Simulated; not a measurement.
# O6Ba2MoCo, a composed functional: a self-consistent calculation at fixed positions

Program: an electronic-structure code (development build), plane waves with its own PAW datasets. The cell is a slab in vacuum. It was generated, and needn't be a real material.

## Input

Lengths are in Å, energies in eV and positions fractional. Keys for the starting density, mixing and convergence are left out.

```yaml
crystal:
  lattice:
    - [5.741705, 0.0, 0.0]
    - [2.748773, 5.156829, 0.0]
    - [0.0, 0.0, 20.37182579]
  atoms:
    - { symbol: O, position: [0.861449, 0.394402, 0.47392523] }
    - { symbol: O, position: [0.356613, 0.892437, 0.47796907] }
    - { symbol: O, position: [0.562647, 0.020579, 0.57228701] }
    - { symbol: O, position: [0.033388, 0.520601, 0.56877159] }
    - { symbol: O, position: [0.529406, 0.563129, 0.56672993] }
    - { symbol: O, position: [0.830682, 0.899178, 0.47024845] }
    - { symbol: Ba, position: [0.38898, 0.367075, 0.47176653] }
    - { symbol: Ba, position: [0.035609, 0.02311, 0.58275708] }
    - { symbol: Mo, position: [0.714028, 0.722895, 0.52196583], spin: 2.0 }
    - { symbol: Co, position: [0.03132, 0.040408, 0.41724292], spin: 3.0 }
kpoints:
  mp_grid: { grid: [4, 4, 1], shift: [0.0, 0.0, 0.0] }
magnetization:
  spin_polarized: true
scf:
  occupations: { method: fermi_dirac, width: 0.1243 }
hamiltonian:
  pseudopotentials: { kind: paw }
  xc: { exchange: r2scan, correlation: pbe }
efield:
  axis: 3
  dipole_correction: true
  amplitude: -0.246
basis:
  ecutwfc: 500
```

## Result

- Free energy: -25441.0294 eV per cell, -2544.1029 eV per atom (its zero depends on the PAW datasets)
- Energy extrapolated to zero smearing: -25441.0158 eV per cell
- Valence electrons: 87
- k-points at the start of the run: 10
- Spin: collinear
- Total spin moment of the cell: about 3.0 μB

Electrons near each atom are the smooth valence density's integral over a sphere (radii in Å: O 0.95, Ba 1.40, Mo 1.40, Co 1.39). The spheres may overlap, only waves up to 11 Å⁻¹ are summed, and the values aren't ionic charges. The spin moments are the program's own, from other spheres that don't overlap.

| Atom | Electrons | Spin moment, μB |
|---|---|---|
| O 1 | 5.71 | 0.08 |
| O 2 | 5.71 | 0.10 |
| O 3 | 5.74 | 0.01 |
| O 4 | 5.69 | 0.02 |
| O 5 | 5.69 | 0.03 |
| O 6 | 5.84 | 0.04 |
| Ba 7 | 7.39 | 0.00 |
| Ba 8 | 7.33 | 0.00 |
| Mo 9 | 13.88 | 0.00 |
| Co 10 | 16.07 | 2.38 |

Long-wave Fourier components of the smooth valence density, as its integral over the cell times exp(-iG·r), in electrons:

| h k l | d, Å | Re | Im |
|---|---|---|---|
| 0 0 1 | 20.372 | -80.3 | 1.43 |
| 0 0 2 | 10.186 | 62.3 | -2.12 |
| 0 0 3 | 6.791 | -38.0 | 1.71 |
| 0 1 0 | 5.157 | 13.7 | 6.64 |
| 0 0 4 | 5.093 | 14.1 | -0.37 |
| 1 0 0 | 5.067 | 11.0 | 8.77 |
| 0 1 1 | 4.999 | -15.4 | -13.2 |
| 0 1 -1 | 4.999 | -7.40 | -0.68 |
| 1 1 0 | 4.966 | 3.25 | -10.6 |
| 1 0 1 | 4.917 | -11.5 | -15.4 |
| 1 0 -1 | 4.917 | -6.07 | -2.41 |
| 1 1 1 | 4.825 | -3.38 | 2.27 |
| 1 1 -1 | 4.825 | 0.50 | 16.9 |
| 0 1 2 | 4.601 | 12.4 | 18.9 |

This state isn't known to be the ground state.
